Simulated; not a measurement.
# Bi2O6Re, a composed functional: a self-consistent calculation at fixed positions

Program: an electronic-structure code (development build), plane waves with its own PAW datasets. The cell is a known structure type with other elements put in, at an estimated volume. It was generated, and needn't be a real material.

## Input

Lengths are in Å, energies in eV and positions fractional. Keys for the starting density, mixing and convergence are left out.

```yaml
crystal:
  lattice:
    - [3.368923, 1.965368, 0.0]
    - [3.368923, -1.965368, 0.0]
    - [0.026532, 0.0, -9.500794]
  atoms:
    - { symbol: Bi, position: [0.631, 0.695, 0.642] }
    - { symbol: Bi, position: [0.305, 0.369, 0.358] }
    - { symbol: O, position: [0.579, 0.749, 0.987] }
    - { symbol: O, position: [0.251, 0.421, 0.013] }
    - { symbol: O, position: [0.659, 0.659, 0.416] }
    - { symbol: O, position: [0.341, 0.341, 0.584] }
    - { symbol: O, position: [0.0, 0.0, 0.803] }
    - { symbol: O, position: [0.0, 0.0, 0.197] }
    - { symbol: Re, position: [0.0, 0.0, 0.0] }
kpoints:
  mp_grid: { grid: [5, 5, 2], shift: [0.0, 0.0, 0.0] }
magnetization:
  spin_polarized: false
scf:
  occupations: { method: fermi_dirac }
  lower_state_search: "off"
hamiltonian:
  pseudopotentials: { kind: paw }
  xc:
    exchange: { pbe: { weight: 1.0, kappa: 0.874, mu: 0.162 } }
    correlation: pbe
basis:
  ecutwfc: 420
```

## Result

- Free energy: -38749.4728 eV per cell, -4305.4970 eV per atom (its zero depends on the PAW datasets)
- Energy extrapolated to zero smearing: -38749.4105 eV per cell
- Valence electrons: 81
- k-points at the start of the run: 18
- Spin: not polarised

Electrons near each atom are the smooth valence density's integral over a sphere (radii in Å: Bi 1.40, O 0.95, Re 1.40). The spheres may overlap, only waves up to 11 Å⁻¹ are summed, and the values aren't ionic charges.

| Atom | Electrons |
|---|---|
| Bi 1 | 12.72 |
| Bi 2 | 12.72 |
| O 3 | 5.58 |
| O 4 | 5.58 |
| O 5 | 5.70 |
| O 6 | 5.70 |
| O 7 | 5.65 |
| O 8 | 5.65 |
| Re 9 | 14.04 |

Long-wave Fourier components of the smooth valence density, as its integral over the cell times exp(-iG·r), in electrons:

| h k l | d, Å | Re | Im |
|---|---|---|---|
| 0 0 1 | 9.501 | 2.04 | 0.00 |
| 0 0 2 | 4.750 | 13.8 | 0.00 |
| 0 1 0 | 3.395 | 0.06 | 4.32 |
| 1 0 0 | 3.395 | 0.06 | -4.32 |
| 1 1 0 | 3.369 | 1.84 | 0.00 |
| 0 1 1 | 3.199 | 9.67 | 3.90 |
| 1 0 1 | 3.199 | 9.67 | -3.90 |
| 0 1 -1 | 3.196 | 24.7 | -1.15 |
| 1 0 -1 | 3.196 | 24.7 | 1.15 |
| 1 1 1 | 3.178 | 23.2 | 0.00 |
| 1 1 -1 | 3.172 | 7.42 | 0.00 |
| 0 0 3 | 3.167 | 24.3 | 0.00 |
| 0 1 2 | 2.764 | 0.79 | 0.10 |
| 1 0 2 | 2.764 | 0.79 | -0.10 |

This state isn't known to be the ground state.
